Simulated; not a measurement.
# S4GeHgIr2, r2SCAN: a self-consistent calculation at fixed positions

Program: an electronic-structure code (development build), plane waves with its own PAW datasets. The cell is a known structure type with other elements put in, at an estimated volume. It was generated, and needn't be a real material.

## Input

Lengths are in Å, energies in eV and positions fractional. Keys for the starting density, mixing and convergence are left out.

```yaml
crystal:
  lattice:
    - [0.0, 5.456967, 0.0]
    - [5.456967, 0.0, 0.0]
    - [2.728484, 2.728484, -5.242012]
  atoms:
    - { symbol: S, position: [0.4, 0.4, 0.7358] }
    - { symbol: S, position: [0.6, 0.1358, 0.2642] }
    - { symbol: S, position: [0.8642, 0.8642, 0.7358] }
    - { symbol: S, position: [0.1358, 0.6, 0.2642] }
    - { symbol: Ge, position: [0.5, 0.5, 0.0] }
    - { symbol: Hg, position: [0.0, 0.0, 0.0] }
    - { symbol: Ir, position: [0.75, 0.25, 0.5] }
    - { symbol: Ir, position: [0.25, 0.75, 0.5] }
kpoints:
  mp_grid: { grid: [4, 4, 4], shift: [0.0, 0.0, 0.5] }
magnetization:
  spin_polarized: false
scf:
  occupations: { method: fermi_dirac, width: 0.064 }
  lower_state_search: "off"
hamiltonian:
  pseudopotentials: { kind: paw }
  xc: r2scan
basis:
  ecutwfc: 500
```

## Result

- Free energy: -45650.3781 eV per cell, -5706.2973 eV per atom (its zero depends on the PAW datasets)
- Energy extrapolated to zero smearing: -45650.3478 eV per cell
- Valence electrons: 92
- k-points at the start of the run: 11
- Spin: not polarised

Electrons near each atom are the smooth valence density's integral over a sphere (radii in Å: S 1.32, Ge 1.40, Hg 1.40, Ir 1.40). The spheres may overlap, only waves up to 11 Å⁻¹ are summed, and the values aren't ionic charges.

| Atom | Electrons |
|---|---|
| S 1 | 5.67 |
| S 2 | 5.67 |
| S 3 | 5.67 |
| S 4 | 5.67 |
| Ge 5 | 13.31 |
| Hg 6 | 18.75 |
| Ir 7 | 16.25 |
| Ir 8 | 16.25 |

Long-wave Fourier components of the smooth valence density, as its integral over the cell times exp(-iG·r), in electrons:

| h k l | d, Å | Re | Im |
|---|---|---|---|
| 0 0 1 | 5.242 | -0.96 | 0.00 |
| 0 1 0 | 4.840 | 3.35 | 0.00 |
| 0 1 1 | 4.840 | 3.35 | 0.00 |
| 1 0 0 | 4.840 | 3.35 | 0.00 |
| 1 0 1 | 4.840 | 3.35 | 0.00 |
| 1 1 1 | 3.859 | 1.45 | 0.00 |
| 1 -1 0 | 3.859 | 1.45 | 0.00 |
| 1 -1 1 | 3.107 | 43.2 | 10.7 |
| 1 -1 -1 | 3.107 | 43.2 | -10.7 |
| 1 1 0 | 3.107 | 43.2 | 10.7 |
| 1 1 2 | 3.107 | 43.2 | -10.7 |
| 0 1 2 | 2.943 | 3.74 | 0.00 |
| 0 1 -1 | 2.943 | 3.74 | 0.00 |
| 1 0 2 | 2.943 | 3.74 | 0.00 |

This state isn't known to be the ground state.
